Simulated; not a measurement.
# Cs4Na2V2Cl12Be, r2SCAN: a self-consistent calculation at fixed positions

Program: an electronic-structure code (development build), plane waves with its own PAW datasets. The cell is a crystal's, with a point defect. It was generated, and needn't be a real material.

## Input

Lengths are in Å, energies in eV and positions fractional. Keys for the starting density, mixing and convergence are left out.

```yaml
crystal:
  lattice:
    - [-5.137909, 0.000787, 5.133799]
    - [5.150106, 0.004003, 5.145997]
    - [0.003216, 10.318758, 0.004791]
  atoms:
    - { symbol: Cs, position: [0.997928, 0.461106, 0.243134] }
    - { symbol: Cs, position: [0.462437, 0.975037, 0.72711] }
    - { symbol: Cs, position: [0.996493, 0.493754, 0.740559] }
    - { symbol: Cs, position: [0.488175, 0.016277, 0.250338] }
    - { symbol: Na, position: [0.991709, 0.001521, 0.485617] }
    - { symbol: Na, position: [0.48159, 0.515863, 0.011121] }
    - { symbol: V, position: [0.006561, 0.996614, 0.964545] }
    - { symbol: V, position: [0.475287, 0.52177, 0.500101] }
    - { symbol: Cl, position: [0.222271, 0.76268, 0.989518] }
    - { symbol: Cl, position: [0.737817, 0.287285, 0.512813] }
    - { symbol: Cl, position: [0.988045, 0.996873, 0.778954] }
    - { symbol: Cl, position: [0.494967, 0.482299, 0.266262] }
    - { symbol: Cl, position: [0.282251, 0.713822, 0.512661] }
    - { symbol: Cl, position: [0.736669, 0.251752, 0.996933] }
    - { symbol: Cl, position: [0.058273, 0.003038, 0.248814] }
    - { symbol: Cl, position: [0.492252, 0.492698, 0.73557] }
    - { symbol: Cl, position: [0.260503, 0.284099, 0.501733] }
    - { symbol: Cl, position: [0.776156, 0.78634, 0.971588] }
    - { symbol: Cl, position: [0.246566, 0.228962, 0.016722] }
    - { symbol: Cl, position: [0.702329, 0.737652, 0.487533] }
    - { symbol: Be, position: [0.838299, 0.155815, 0.343414] }
kpoints:
  mp_grid: { grid: [3, 3, 2], shift: [0.5, 0.0, 0.0] }
magnetization:
  spin_polarized: false
scf:
  occupations: { method: gaussian, width: 0.1239 }
  lower_state_search: "off"
hamiltonian:
  pseudopotentials: { kind: paw }
  xc: r2scan
basis:
  ecutwfc: 500
```

## Result

- Free energy: -44679.8514 eV per cell, -2127.6120 eV per atom (its zero depends on the PAW datasets)
- Energy extrapolated to zero smearing: -44679.7103 eV per cell
- Valence electrons: 166
- k-points at the start of the run: 10
- Spin: not polarised

Electrons near each atom are the smooth valence density's integral over a sphere (radii in Å: Cs 1.40, Na 1.40, V 1.40, Cl 1.28, Be 1.31). The spheres may overlap, only waves up to 11 Å⁻¹ are summed, and the values aren't ionic charges.

| Atom | Electrons |
|---|---|
| Cs 1 | 6.70 |
| Cs 2 | 6.70 |
| Cs 3 | 6.69 |
| Cs 4 | 6.71 |
| Na 5 | 8.37 |
| Na 6 | 8.31 |
| V 7 | 12.66 |
| V 8 | 12.68 |
| Cl 9 | 6.29 |
| Cl 10 | 6.27 |
| Cl 11 | 6.56 |
| Cl 12 | 6.27 |
| Cl 13 | 6.50 |
| Cl 14 | 6.22 |
| Cl 15 | 6.26 |
| Cl 16 | 6.26 |
| Cl 17 | 6.30 |
| Cl 18 | 6.30 |
| Cl 19 | 6.26 |
| Cl 20 | 6.31 |
| Be 21 | 1.76 |

Long-wave Fourier components of the smooth valence density, as the integral over the cell of the density times exp(-iG·r), in electrons:

| h k l | d, Å | Re | Im |
|---|---|---|---|
| 0 0 1 | 10.319 | -2.47 | 1.43 |
| 0 1 0 | 7.280 | -1.06 | -1.32 |
| 1 0 0 | 7.263 | -1.84 | -5.94 |
| 0 1 1 | 5.952 | 8.18 | 0.82 |
| 0 1 -1 | 5.946 | 20.1 | -1.51 |
| 1 0 1 | 5.940 | 13.0 | 2.33 |
| 1 0 -1 | 5.939 | 15.6 | -2.62 |
| 0 0 2 | 5.159 | 34.4 | 6.05 |
| 1 -1 0 | 5.144 | 35.4 | 4.10 |
| 1 1 0 | 5.140 | 38.0 | -2.67 |
| 1 -1 -1 | 4.605 | 1.20 | -7.88 |
| 1 -1 1 | 4.603 | -0.36 | -7.13 |
| 1 1 1 | 4.602 | -1.29 | 4.95 |
| 1 1 -1 | 4.599 | 1.67 | 0.77 |

This state isn't known to be the ground state.
